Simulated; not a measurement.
# Cd2Te2O6, PBE: a self-consistent calculation at fixed positions

Program: an electronic-structure code (development build), plane waves with its own PAW datasets. The cell is a known structure type with other elements put in, then strained and with its atoms displaced. It was generated, and needn't be a real material.

## Input

Lengths are in Å, energies in eV and positions fractional. Keys for the starting density, mixing and convergence are left out.

```yaml
crystal:
  lattice:
    - [2.906642, 5.00812, 0.003494]
    - [-2.887714, 4.997192, 0.020646]
    - [-2.909743, 1.674857, 5.316307]
  atoms:
    - { symbol: Cd, position: [0.334398, 0.305045, 0.060072] }
    - { symbol: Cd, position: [0.637121, 0.71871, 0.946969] }
    - { symbol: Te, position: [0.154938, 0.708542, 0.434537] }
    - { symbol: Te, position: [0.870952, 0.272353, 0.557636] }
    - { symbol: O, position: [0.580369, 0.180806, 0.773899] }
    - { symbol: O, position: [0.230321, 0.827791, 0.724609] }
    - { symbol: O, position: [0.918082, 0.495007, 0.735862] }
    - { symbol: O, position: [0.422622, 0.80083, 0.265504] }
    - { symbol: O, position: [0.783011, 0.15519, 0.251512] }
    - { symbol: O, position: [0.060134, 0.490463, 0.279317] }
kpoints:
  mp_grid: { grid: [4, 4, 4], shift: [0.0, 0.0, 0.0] }
magnetization:
  spin_polarized: false
scf:
  occupations: { method: fermi_dirac }
  lower_state_search: "off"
hamiltonian:
  pseudopotentials: { kind: paw }
  xc: pbe
basis:
  ecutwfc: 420
```

## Result

- Free energy: -33867.0128 eV per cell, -3386.7013 eV per atom (its zero depends on the PAW datasets)
- Energy extrapolated to zero smearing: -33867.0116 eV per cell
- Valence electrons: 108
- k-points at the start of the run: 36
- Spin: not polarised

Electrons near each atom are the smooth valence density's integral over a sphere (radii in Å: Cd 1.40, Te 1.40, O 0.95). The spheres may overlap, only waves up to 11 Å⁻¹ are summed, and the values aren't ionic charges.

| Atom | Electrons |
|---|---|
| Cd 1 | 18.54 |
| Cd 2 | 18.58 |
| Te 3 | 14.02 |
| Te 4 | 13.92 |
| O 5 | 5.55 |
| O 6 | 5.62 |
| O 7 | 5.54 |
| O 8 | 5.61 |
| O 9 | 5.58 |
| O 10 | 5.60 |

Long-wave Fourier components of the smooth valence density, as its integral over the cell times exp(-iG·r), in electrons:

| h k l | d, Å | Re | Im |
|---|---|---|---|
| 0 0 1 | 5.304 | 6.32 | -1.26 |
| 1 0 0 | 4.786 | -1.97 | -2.20 |
| 0 1 1 | 4.785 | -4.02 | 1.03 |
| 1 1 0 | 4.766 | -3.78 | -1.56 |
| 1 0 -1 | 4.252 | -17.4 | 1.94 |
| 1 1 1 | 4.244 | -18.9 | 1.41 |
| 0 1 0 | 4.223 | -14.4 | 0.33 |
| 0 1 2 | 3.126 | -35.6 | 0.47 |
| 1 0 1 | 3.114 | -39.9 | 0.19 |
| 1 1 -1 | 3.106 | -37.9 | 1.24 |
| 1 -1 -1 | 2.897 | 29.8 | 2.31 |
| 2 1 0 | 2.895 | 31.5 | -0.16 |
| 1 2 1 | 2.886 | 31.4 | -2.27 |
| 1 0 -2 | 2.691 | 0.03 | 0.96 |

This state isn't known to be the ground state.
